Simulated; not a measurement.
# Nb2Sb8, PBE: a self-consistent calculation at fixed positions

Program: an electronic-structure code (development build), plane waves with its own PAW datasets. The cell is a known structure type with other elements put in, then strained and with its atoms displaced. It was generated, and needn't be a real material.

## Input

Lengths are in Å, energies in eV and positions fractional. Keys for the starting density, mixing and convergence are left out.

```yaml
crystal:
  lattice:
    - [6.169916, 0.007586, -0.034399]
    - [0.007586, 6.072075, 0.012468]
    - [-0.035954, 0.013031, 6.404549]
  atoms:
    - { symbol: Nb, position: [0.003077, 0.984643, 0.23075] }
    - { symbol: Nb, position: [0.997488, 0.98711, 0.721732] }
    - { symbol: Sb, position: [0.13877, 0.318574, 0.995162] }
    - { symbol: Sb, position: [0.680677, 0.144988, 0.996091] }
    - { symbol: Sb, position: [0.876689, 0.685149, 0.005623] }
    - { symbol: Sb, position: [0.309199, 0.841497, 0.999753] }
    - { symbol: Sb, position: [0.863658, 0.304289, 0.527078] }
    - { symbol: Sb, position: [0.314434, 0.139172, 0.501389] }
    - { symbol: Sb, position: [0.133625, 0.666719, 0.495185] }
    - { symbol: Sb, position: [0.654808, 0.8509, 0.493955] }
kpoints:
  mp_grid: { grid: [3, 3, 3], shift: [0.0, 0.5, 0.0] }
magnetization:
  spin_polarized: false
scf:
  occupations: { method: fermi_dirac }
  lower_state_search: "off"
hamiltonian:
  pseudopotentials: { kind: paw }
  xc: pbe
basis:
  ecutwfc: 420
```

## Result

- Free energy: -60975.7680 eV per cell, -6097.5768 eV per atom (its zero depends on the PAW datasets)
- Energy extrapolated to zero smearing: -60975.6779 eV per cell
- Valence electrons: 146
- k-points at the start of the run: 14
- Spin: not polarised

Electrons near each atom are the smooth valence density's integral over a sphere (radii in Å: Nb 1.40, Sb 1.40). The spheres may overlap, only waves up to 11 Å⁻¹ are summed, and the values aren't ionic charges.

| Atom | Electrons |
|---|---|
| Nb 1 | 12.05 |
| Nb 2 | 12.11 |
| Sb 3 | 13.25 |
| Sb 4 | 13.20 |
| Sb 5 | 13.42 |
| Sb 6 | 13.30 |
| Sb 7 | 13.36 |
| Sb 8 | 13.31 |
| Sb 9 | 13.32 |
| Sb 10 | 13.22 |

Long-wave Fourier components of the smooth valence density, as its integral over the cell times exp(-iG·r), in electrons:

| h k l | d, Å | Re | Im |
|---|---|---|---|
| 0 0 1 | 6.404 | -0.46 | 1.61 |
| 1 0 0 | 6.170 | 34.2 | -2.28 |
| 0 1 0 | 6.072 | 31.4 | 2.23 |
| 1 0 -1 | 4.468 | 3.22 | -1.00 |
| 1 0 1 | 4.418 | 0.64 | 0.94 |
| 0 1 1 | 4.415 | 2.35 | 0.41 |
| 0 1 -1 | 4.397 | -4.78 | 1.47 |
| 1 1 0 | 4.333 | -3.80 | 1.86 |
| 1 -1 0 | 4.322 | -7.10 | 0.54 |
| 1 -1 -1 | 3.601 | 0.30 | -0.52 |
| 1 1 -1 | 3.597 | 1.05 | 2.36 |
| 1 1 1 | 3.581 | 4.40 | 4.59 |
| 1 -1 1 | 3.565 | -2.39 | -3.78 |
| 0 0 2 | 3.202 | 59.7 | -6.02 |

This state isn't known to be the ground state.
